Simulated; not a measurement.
# CsCrP2S7, r2SCAN: a self-consistent calculation at fixed positions

Program: an electronic-structure code (development build), plane waves with its own PAW datasets. The cell is a slab in vacuum. It was generated, and needn't be a real material.

## Input

Lengths are in Å, energies in eV and positions fractional. Keys for the starting density, mixing and convergence are left out.

```yaml
crystal:
  lattice:
    - [9.70857, 0.0, 0.0]
    - [0.030788, 6.500699, 0.0]
    - [0.0, 0.0, 20.12260805]
  atoms:
    - { symbol: Cs, position: [0.634689, 0.174946, 0.55475151] }
    - { symbol: Cr, position: [0.176795, 0.592029, 0.5356217] }
    - { symbol: P, position: [0.438283, 0.70529, 0.45843066] }
    - { symbol: P, position: [0.063148, 0.128461, 0.55214509] }
    - { symbol: S, position: [0.411741, 0.723584, 0.55572658] }
    - { symbol: S, position: [0.980254, 0.39181, 0.50123595] }
    - { symbol: S, position: [0.271768, 0.540098, 0.42241045] }
    - { symbol: S, position: [0.257538, 0.228443, 0.57758955] }
    - { symbol: S, position: [0.617497, 0.558036, 0.42806417] }
    - { symbol: S, position: [0.047172, 0.876682, 0.49831617] }
    - { symbol: S, position: [0.434456, 0.015131, 0.42397959] }
kpoints:
  mp_grid: { grid: [2, 3, 1], shift: [0.5, 0.0, 0.0] }
magnetization:
  spin_polarized: false
scf:
  occupations: { method: fermi_dirac }
  lower_state_search: "off"
hamiltonian:
  pseudopotentials: { kind: paw }
  xc: r2scan
efield:
  axis: 3
  dipole_correction: true
basis:
  ecutwfc: 500
```

## Result

- Free energy: -16929.5276 eV per cell, -1539.0480 eV per atom (its zero depends on the PAW datasets)
- Energy extrapolated to zero smearing: -16929.3578 eV per cell
- Valence electrons: 75
- k-points at the start of the run: 3
- Spin: not polarised

Electrons near each atom are the smooth valence density's integral over a sphere (radii in Å: Cs 1.40, Cr 1.40, P 1.39, S 1.32). The spheres may overlap, only waves up to 11 Å⁻¹ are summed, and the values aren't ionic charges.

| Atom | Electrons |
|---|---|
| Cs 1 | 6.67 |
| Cr 2 | 13.11 |
| P 3 | 5.52 |
| P 4 | 5.14 |
| S 5 | 5.52 |
| S 6 | 5.30 |
| S 7 | 5.30 |
| S 8 | 5.35 |
| S 9 | 5.28 |
| S 10 | 5.49 |
| S 11 | 5.21 |

Long-wave Fourier components of the smooth valence density, as its integral over the cell times exp(-iG·r), in electrons:

| h k l | d, Å | Re | Im |
|---|---|---|---|
| 0 0 1 | 20.123 | -69.3 | 2.84 |
| 0 0 2 | 10.061 | 54.0 | -5.76 |
| 1 0 0 | 9.709 | -3.56 | -22.9 |
| 1 0 1 | 8.744 | 4.48 | 25.8 |
| 1 0 -1 | 8.744 | -0.55 | 16.4 |
| 1 0 2 | 6.986 | -2.52 | -24.6 |
| 1 0 -2 | 6.986 | 6.88 | -8.35 |
| 0 0 3 | 6.707 | -34.1 | 8.64 |
| 0 1 0 | 6.501 | -10.8 | 4.57 |
| 0 1 1 | 6.186 | 14.5 | -3.07 |
| 0 1 -1 | 6.186 | 6.09 | -6.52 |
| 1 0 3 | 5.519 | -0.90 | 19.9 |
| 1 0 -3 | 5.519 | -13.6 | 0.88 |
| 0 1 2 | 5.460 | -15.8 | 2.74 |

This state isn't known to be the ground state.
